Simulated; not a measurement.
# Sc4Ce4Si4, PBE: a self-consistent calculation at fixed positions

Program: an electronic-structure code (development build), plane waves with its own PAW datasets. The cell is a crystal's, with a point defect. It was generated, and needn't be a real material.

## Input

Lengths are in Å, energies in eV and positions fractional. Keys for the starting density, mixing and convergence are left out.

```yaml
crystal:
  lattice:
    - [-2.037433, 2.262498, 7.777511]
    - [4.287903, 0.05875, 0.041994]
    - [0.117501, 8.681322, 0.132326]
  atoms:
    - { symbol: Sc, position: [0.987251, 0.943546, 0.263378] }
    - { symbol: Sc, position: [0.016857, 0.022742, 0.744691] }
    - { symbol: Ce, position: [0.991025, 0.539006, 0.992973] }
    - { symbol: Sc, position: [0.995621, 0.458206, 0.529976] }
    - { symbol: Ce, position: [0.674242, 0.300814, 0.852068] }
    - { symbol: Sc, position: [0.632175, 0.228808, 0.320656] }
    - { symbol: Ce, position: [0.364397, 0.690752, 0.661508] }
    - { symbol: Ce, position: [0.340147, 0.610284, 0.170089] }
    - { symbol: Si, position: [0.212907, 0.163987, 0.925461] }
    - { symbol: Si, position: [0.216483, 0.195566, 0.420737] }
    - { symbol: Si, position: [0.772304, 0.912662, 0.54442] }
    - { symbol: Si, position: [0.753495, 0.864844, 0.058913] }
kpoints:
  mp_grid: { grid: [3, 4, 2], shift: [0.5, 0.5, 0.0] }
magnetization:
  spin_polarized: false
scf:
  occupations: { method: fermi_dirac }
  lower_state_search: "off"
hamiltonian:
  pseudopotentials: { kind: paw }
  xc: pbe
basis:
  ecutwfc: 420
```

## Result

- Free energy: -37391.3930 eV per cell, -3115.9494 eV per atom (its zero depends on the PAW datasets)
- Energy extrapolated to zero smearing: -37390.8718 eV per cell
- Valence electrons: 108
- k-points at the start of the run: 12
- Spin: not polarised

Electrons near each atom are the smooth valence density's integral over a sphere (radii in Å: Sc 1.40, Ce 1.40, Si 1.40). The spheres may overlap, only waves up to 11 Å⁻¹ are summed, and the values aren't ionic charges.

| Atom | Electrons |
|---|---|
| Sc 1 | 9.65 |
| Sc 2 | 9.84 |
| Ce 3 | 9.72 |
| Sc 4 | 9.83 |
| Ce 5 | 9.37 |
| Sc 6 | 9.32 |
| Ce 7 | 9.30 |
| Ce 8 | 9.38 |
| Si 9 | 3.47 |
| Si 10 | 3.55 |
| Si 11 | 3.32 |
| Si 12 | 3.45 |

Long-wave Fourier components of the smooth valence density, as its integral over the cell times exp(-iG·r), in electrons:

| h k l | d, Å | Re | Im |
|---|---|---|---|
| 0 0 1 | 8.290 | 0.78 | 0.99 |
| 1 0 0 | 7.762 | 18.6 | 0.82 |
| 1 0 1 | 6.751 | 0.23 | 6.03 |
| 1 0 -1 | 4.978 | -1.39 | -2.03 |
| 1 0 2 | 4.211 | -6.34 | 1.32 |
| 0 1 0 | 4.152 | -3.33 | -3.49 |
| 0 0 2 | 4.145 | -9.39 | 0.21 |
| 1 -1 0 | 4.111 | -7.13 | 3.85 |
| 2 0 1 | 3.999 | -4.94 | 0.41 |
| 2 0 0 | 3.881 | 13.6 | -0.85 |
| 0 1 1 | 3.869 | -2.03 | 1.01 |
| 1 -1 1 | 3.773 | -0.35 | -6.38 |
| 1 -1 -1 | 3.600 | 3.54 | -3.43 |
| 0 1 -1 | 3.573 | -2.91 | 3.48 |

This state isn't known to be the ground state.
